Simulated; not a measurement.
# Ge2I6Li4, a composed functional: a self-consistent calculation at fixed positions

Program: an electronic-structure code (development build), plane waves with its own PAW datasets. The cell is a known structure type with other elements put in, at an estimated volume. It was generated, and needn't be a real material.

## Input

Lengths are in Å, energies in eV and positions fractional. Keys for the starting density, mixing and convergence are left out.

```yaml
crystal:
  lattice:
    - [0.0, 7.9808, 0.0]
    - [6.926791, -3.9904, 0.0]
    - [4.421795, 0.0, -7.370765]
  atoms:
    - { symbol: Ge, position: [0.15932, 0.4856, 0.8429] }
    - { symbol: Ge, position: [0.32628, 0.4856, 0.3429] }
    - { symbol: I, position: [0.18079, 0.20634, 0.7315] }
    - { symbol: I, position: [0.02555, 0.20634, 0.2315] }
    - { symbol: I, position: [0.53428, 0.86988, 0.7212] }
    - { symbol: I, position: [0.3356, 0.86988, 0.2212] }
    - { symbol: I, position: [0.85252, 0.53364, 0.7492] }
    - { symbol: I, position: [0.68112, 0.53364, 0.2492] }
    - { symbol: Li, position: [0.496, 0.122, 0.84] }
    - { symbol: Li, position: [0.626, 0.122, 0.34] }
    - { symbol: Li, position: [0.783, 0.744, 0.897] }
    - { symbol: Li, position: [0.961, 0.744, 0.397] }
kpoints:
  mp_grid: { grid: [3, 3, 3], shift: [0.0, 0.0, 0.0] }
magnetization:
  spin_polarized: false
scf:
  occupations: { method: fermi_dirac }
  lower_state_search: "off"
hamiltonian:
  pseudopotentials: { kind: paw }
  xc: { exchange: rpbe, correlation: lda }
basis:
  ecutwfc: 420
```

## Result

- Free energy: -55008.6662 eV per cell, -4584.0555 eV per atom (its zero depends on the PAW datasets)
- Energy extrapolated to zero smearing: -55008.5114 eV per cell
- Valence electrons: 142
- k-points at the start of the run: 10
- Spin: not polarised

Electrons near each atom are the smooth valence density's integral over a sphere (radii in Å: Ge 1.40, I 1.40, Li 1.40). The spheres may overlap, only waves up to 11 Å⁻¹ are summed, and the values aren't ionic charges.

| Atom | Electrons |
|---|---|
| Ge 1 | 12.72 |
| Ge 2 | 12.72 |
| I 3 | 15.14 |
| I 4 | 15.14 |
| I 5 | 15.21 |
| I 6 | 15.21 |
| I 7 | 15.23 |
| I 8 | 15.23 |
| Li 9 | 2.50 |
| Li 10 | 2.50 |
| Li 11 | 2.58 |
| Li 12 | 2.58 |

Long-wave Fourier components of the smooth valence density, as its integral over the cell times exp(-iG·r), in electrons:

| h k l | d, Å | Re | Im |
|---|---|---|---|
| 1 0 0 | 6.625 | 1.26 | -17.3 |
| 1 -1 0 | 6.625 | 1.26 | 17.3 |
| 0 1 0 | 5.940 | -22.0 | -1.45 |
| 1 0 1 | 5.828 | 4.09 | 7.81 |
| 1 -1 -1 | 5.828 | -4.09 | 7.81 |
| 1 0 -1 | 4.346 | 9.24 | -8.72 |
| 1 -1 1 | 4.346 | -9.24 | -8.72 |
| 0 1 2 | 4.265 | 10.9 | -21.3 |
| 1 1 1 | 3.996 | -14.6 | -51.6 |
| 1 -2 -1 | 3.996 | 14.6 | -51.6 |
| 2 -1 0 | 3.990 | 49.3 | 0.00 |
| 1 0 2 | 3.703 | 7.89 | 8.86 |
| 1 -1 -2 | 3.703 | 7.89 | -8.86 |
| 0 0 2 | 3.685 | -78.0 | 12.9 |

This state isn't known to be the ground state.
